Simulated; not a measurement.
# Br4Ag4K4, PBE: a self-consistent calculation at fixed positions

Program: an electronic-structure code (development build), plane waves with its own PAW datasets. The cell is a known structure type with other elements put in, then strained and with its atoms displaced. It was generated, and needn't be a real material.

## Input

Lengths are in Å, energies in eV and positions fractional. Keys for the starting density, mixing and convergence are left out.

```yaml
crystal:
  lattice:
    - [0.024182, -0.11329, 6.107273]
    - [5.53047, -5.558013, 3.178511]
    - [5.481055, 5.53278, -3.134579]
  atoms:
    - { symbol: Br, position: [0.243831, 0.211587, 0.206159] }
    - { symbol: Br, position: [0.561153, 0.215729, 0.802021] }
    - { symbol: Br, position: [0.25068, 0.792738, 0.795876] }
    - { symbol: Br, position: [0.958254, 0.794699, 0.21307] }
    - { symbol: Ag, position: [0.402837, 0.190494, 0.487483] }
    - { symbol: Ag, position: [0.39746, 0.507258, 0.79732] }
    - { symbol: Ag, position: [0.107868, 0.798997, 0.502164] }
    - { symbol: Ag, position: [0.110896, 0.494428, 0.207921] }
    - { symbol: K, position: [0.745601, 0.175602, 0.187066] }
    - { symbol: K, position: [0.092817, 0.168557, 0.820665] }
    - { symbol: K, position: [0.739501, 0.826294, 0.827897] }
    - { symbol: K, position: [0.420199, 0.822625, 0.171923] }
kpoints:
  mp_grid: { grid: [4, 3, 3], shift: [0.0, 0.0, 0.5] }
magnetization:
  spin_polarized: false
scf:
  occupations: { method: fermi_dirac }
  lower_state_search: "off"
hamiltonian:
  pseudopotentials: { kind: paw }
  xc: pbe
basis:
  ecutwfc: 420
```

## Result

- Free energy: -47644.2699 eV per cell, -3970.3558 eV per atom (its zero depends on the PAW datasets)
- Energy extrapolated to zero smearing: -47644.1578 eV per cell
- Valence electrons: 140
- k-points at the start of the run: 19
- Spin: not polarised

Electrons near each atom are the smooth valence density's integral over a sphere (radii in Å: Br 1.40, Ag 1.40, K 1.40). The spheres may overlap, only waves up to 11 Å⁻¹ are summed, and the values aren't ionic charges.

| Atom | Electrons |
|---|---|
| Br 1 | 6.69 |
| Br 2 | 6.40 |
| Br 3 | 6.57 |
| Br 4 | 6.50 |
| Ag 5 | 18.29 |
| Ag 6 | 18.36 |
| Ag 7 | 18.34 |
| Ag 8 | 18.33 |
| K 9 | 7.90 |
| K 10 | 7.90 |
| K 11 | 7.89 |
| K 12 | 7.90 |

Long-wave Fourier components of the smooth valence density, as its integral over the cell times exp(-iG·r), in electrons:

| h k l | d, Å | Re | Im |
|---|---|---|---|
| 0 1 0 | 7.789 | -2.89 | 0.58 |
| 0 0 1 | 7.755 | -4.97 | -1.65 |
| 0 1 1 | 5.506 | -16.0 | -0.07 |
| 0 1 -1 | 5.486 | -10.2 | 0.24 |
| 1 1 -1 | 5.420 | -2.20 | -39.6 |
| 1 1 0 | 5.356 | 1.15 | 37.2 |
| 1 0 -1 | 5.321 | 0.15 | 37.4 |
| 1 0 0 | 5.252 | -1.80 | -40.2 |
| 1 2 -1 | 3.901 | -0.59 | -5.31 |
| 0 2 0 | 3.895 | -21.4 | -1.46 |
| 1 2 0 | 3.880 | -0.94 | 8.24 |
| 1 1 -2 | 3.879 | 1.06 | -5.68 |
| 0 0 2 | 3.878 | -23.9 | 3.85 |
| 1 0 -2 | 3.845 | -1.34 | 9.12 |

This state isn't known to be the ground state.
